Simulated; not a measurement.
# Li2S3SeCo2, PBE: a self-consistent calculation at fixed positions

Program: an electronic-structure code (development build), plane waves with its own PAW datasets. The cell is a crystal's, with a point defect. It was generated, and needn't be a real material.

## Input

Lengths are in Å, energies in eV and positions fractional. Keys for the starting density, mixing and convergence are left out.

```yaml
crystal:
  lattice:
    - [5.058598, 2.869523, 0.04101]
    - [-1.62983, 2.771888, 0.024711]
    - [1.703264, 1.026115, 6.520212]
  atoms:
    - { symbol: Li, position: [0.983424, 0.997519, 0.007318] }
    - { symbol: Li, position: [0.496802, 0.504543, 0.003337] }
    - { symbol: S, position: [0.383299, 0.996253, 0.828778] }
    - { symbol: Se, position: [0.892555, 0.49729, 0.830528] }
    - { symbol: Co, position: [0.180539, 0.979271, 0.492657] }
    - { symbol: Co, position: [0.677069, 0.511643, 0.48972] }
    - { symbol: S, position: [0.103953, 0.500202, 0.201082] }
    - { symbol: S, position: [0.599902, 0.007703, 0.193702] }
kpoints:
  mp_grid: { grid: [3, 6, 3], shift: [0.0, 0.5, 0.5] }
magnetization:
  spin_polarized: false
scf:
  occupations: { method: fermi_dirac }
  lower_state_search: "off"
hamiltonian:
  pseudopotentials: { kind: paw }
  xc: pbe
basis:
  ecutwfc: 420
```

## Result

- Free energy: -18834.0049 eV per cell, -2354.2506 eV per atom (its zero depends on the PAW datasets)
- Energy extrapolated to zero smearing: -18833.7870 eV per cell
- Valence electrons: 74
- k-points at the start of the run: 27
- Spin: not polarised

Electrons near each atom are the smooth valence density's integral over a sphere (radii in Å: Li 1.40, S 1.32, Se 1.40, Co 1.39). The spheres may overlap, only waves up to 11 Å⁻¹ are summed, and the values aren't ionic charges.

| Atom | Electrons |
|---|---|
| Li 1 | 4.13 |
| Li 2 | 4.01 |
| S 3 | 5.17 |
| Se 4 | 14.99 |
| Co 5 | 15.96 |
| Co 6 | 15.92 |
| S 7 | 5.18 |
| S 8 | 5.22 |

Long-wave Fourier components of the smooth valence density, as its integral over the cell times exp(-iG·r), in electrons:

| h k l | d, Å | Re | Im |
|---|---|---|---|
| 0 0 1 | 6.505 | -13.5 | 5.73 |
| 1 0 0 | 5.550 | 7.08 | 5.60 |
| 1 0 1 | 5.028 | -1.03 | 9.68 |
| 1 0 -1 | 3.711 | 7.96 | -3.16 |
| 1 0 2 | 3.263 | -8.54 | 3.03 |
| 0 0 2 | 3.253 | 17.5 | 11.2 |
| 0 1 0 | 3.215 | -8.50 | 2.47 |
| 0 1 1 | 2.900 | -3.68 | -9.44 |
| 2 0 1 | 2.882 | 4.20 | 25.9 |
| 0 1 -1 | 2.864 | -3.94 | 4.40 |
| 1 -1 0 | 2.806 | -0.23 | -26.9 |
| 2 0 0 | 2.775 | -7.69 | -10.3 |
| 1 1 0 | 2.759 | 1.59 | -26.3 |
| 1 -1 1 | 2.715 | -4.00 | 13.1 |

This state isn't known to be the ground state.
